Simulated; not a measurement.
# HC2, HSE06: a self-consistent calculation at fixed positions

Program: an electronic-structure code (development build), plane waves with its own PAW datasets. The cell is a known structure type with other elements put in, at an estimated volume. It was generated, and needn't be a real material.

## Input

Lengths are in Å, energies in eV and positions fractional. Keys for the starting density, mixing and convergence are left out.

```yaml
crystal:
  lattice:
    - [0.0, 2.855937, 0.0]
    - [2.855937, 0.0, 0.0]
    - [1.427968, 1.427968, -2.403131]
  atoms:
    - { symbol: H, position: [0.0, 0.0, 0.0] }
    - { symbol: C, position: [0.3951, 0.3951, 0.2098] }
    - { symbol: C, position: [0.6049, 0.6049, 0.7902] }
kpoints:
  mp_grid: { grid: [4, 4, 5], shift: [0, 0, 0] }
magnetization:
  spin_polarized: false
scf:
  occupations: { method: fermi_dirac }
hamiltonian:
  pseudopotentials: { kind: paw }
  xc: hse06
basis:
  ecutwfc: 420
```

## Result

The hybrid ran on the mesh above. Its free energy and density were then corrected to a 7×7×7 mesh, by adding the change that a PBE run showed between the two meshes.

- Free energy: -504.8697 eV per cell, -168.2899 eV per atom (its zero depends on the PAW datasets)
- Valence electrons: 9
- k-points at the start of the run: 27
- Spin: not polarised

Electrons near each atom are the smooth valence density's integral over a sphere (radii in Å: H 0.66, C 1.06). The spheres may overlap, only waves up to 11 Å⁻¹ are summed, and the values aren't ionic charges.

| Atom | Electrons |
|---|---|
| H 1 | 0.35 |
| C 2 | 4.83 |
| C 3 | 4.83 |

Long-wave Fourier components of the smooth valence density, as its integral over the cell times exp(-iG·r), in electrons:

| h k l | d, Å | Re | Im |
|---|---|---|---|
| 0 1 1 | 2.455 | -2.63 | 0.00 |
| 1 0 1 | 2.455 | -2.63 | 0.00 |
| 0 1 0 | 2.455 | -2.63 | 0.00 |
| 1 0 0 | 2.455 | -2.63 | 0.00 |
| 0 0 1 | 2.403 | 1.50 | 0.00 |
| 1 -1 0 | 2.019 | 2.88 | 0.00 |
| 1 1 1 | 2.019 | 2.88 | 0.00 |
| 1 1 2 | 1.546 | 0.68 | 0.00 |
| 1 -1 1 | 1.546 | 0.68 | 0.00 |
| 1 -1 -1 | 1.546 | 0.68 | 0.00 |
| 1 1 0 | 1.546 | 0.68 | 0.00 |
| 0 2 1 | 1.428 | 1.09 | 0.00 |
| 2 0 1 | 1.428 | 1.09 | 0.00 |
| 0 1 2 | 1.397 | -0.14 | 0.00 |

This state isn't known to be the ground state.
